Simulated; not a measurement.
# Fe2Rb2Se4, PBE: a self-consistent calculation at fixed positions

Program: an electronic-structure code (development build), plane waves with its own PAW datasets. The cell is a known structure type with other elements put in, at an estimated volume. It was generated, and needn't be a real material.

## Input

Lengths are in Å, energies in eV and positions fractional. Keys for the starting density, mixing and convergence are left out.

```yaml
crystal:
  lattice:
    - [3.672084, 5.934893, 0.0]
    - [3.672084, -5.934893, 0.0]
    - [2.097884, 0.0, -5.140724]
  atoms:
    - { symbol: Fe, position: [0.0, 0.0, 0.75] }
    - { symbol: Fe, position: [0.0, 0.0, 0.25] }
    - { symbol: Rb, position: [0.354, 0.646, 0.75] }
    - { symbol: Rb, position: [0.646, 0.354, 0.25] }
    - { symbol: Se, position: [0.299, 0.079, 0.93] }
    - { symbol: Se, position: [0.921, 0.701, 0.57] }
    - { symbol: Se, position: [0.701, 0.921, 0.07] }
    - { symbol: Se, position: [0.079, 0.299, 0.43] }
kpoints:
  mp_grid: { grid: [3, 3, 4], shift: [0.0, 0.0, 0.5] }
magnetization:
  spin_polarized: false
scf:
  occupations: { method: fermi_dirac }
  lower_state_search: "off"
hamiltonian:
  pseudopotentials: { kind: paw }
  xc: pbe
basis:
  ecutwfc: 420
```

## Result

- Free energy: -37376.6496 eV per cell, -4672.0812 eV per atom (its zero depends on the PAW datasets)
- Energy extrapolated to zero smearing: -37376.5094 eV per cell
- Valence electrons: 114
- k-points at the start of the run: 12
- Spin: not polarised

Electrons near each atom are the smooth valence density's integral over a sphere (radii in Å: Fe 1.40, Rb 1.40, Se 1.40). The spheres may overlap, only waves up to 11 Å⁻¹ are summed, and the values aren't ionic charges.

| Atom | Electrons |
|---|---|
| Fe 1 | 16.01 |
| Fe 2 | 16.01 |
| Rb 3 | 7.46 |
| Rb 4 | 7.46 |
| Se 5 | 15.11 |
| Se 6 | 15.11 |
| Se 7 | 15.11 |
| Se 8 | 15.11 |

Long-wave Fourier components of the smooth valence density, as its integral over the cell times exp(-iG·r), in electrons:

| h k l | d, Å | Re | Im |
|---|---|---|---|
| 1 -1 0 | 5.935 | 36.1 | 0.00 |
| 0 1 0 | 5.900 | 36.9 | 0.00 |
| 1 0 0 | 5.900 | 36.9 | 0.00 |
| 0 1 1 | 4.717 | 13.5 | 0.00 |
| 1 0 1 | 4.717 | -13.5 | 0.00 |
| 1 -1 1 | 3.886 | 10.5 | 0.00 |
| 1 -1 -1 | 3.886 | -10.5 | 0.00 |
| 1 -2 0 | 3.420 | 24.8 | 0.00 |
| 2 -1 0 | 3.420 | 24.8 | 0.00 |
| 1 1 0 | 3.400 | 0.21 | 0.00 |
| 0 1 -1 | 3.368 | 37.3 | 0.00 |
| 1 0 -1 | 3.368 | -37.3 | 0.00 |
| 1 -2 -1 | 3.135 | 23.3 | 0.00 |
| 2 -1 1 | 3.135 | -23.3 | 0.00 |

This state isn't known to be the ground state.
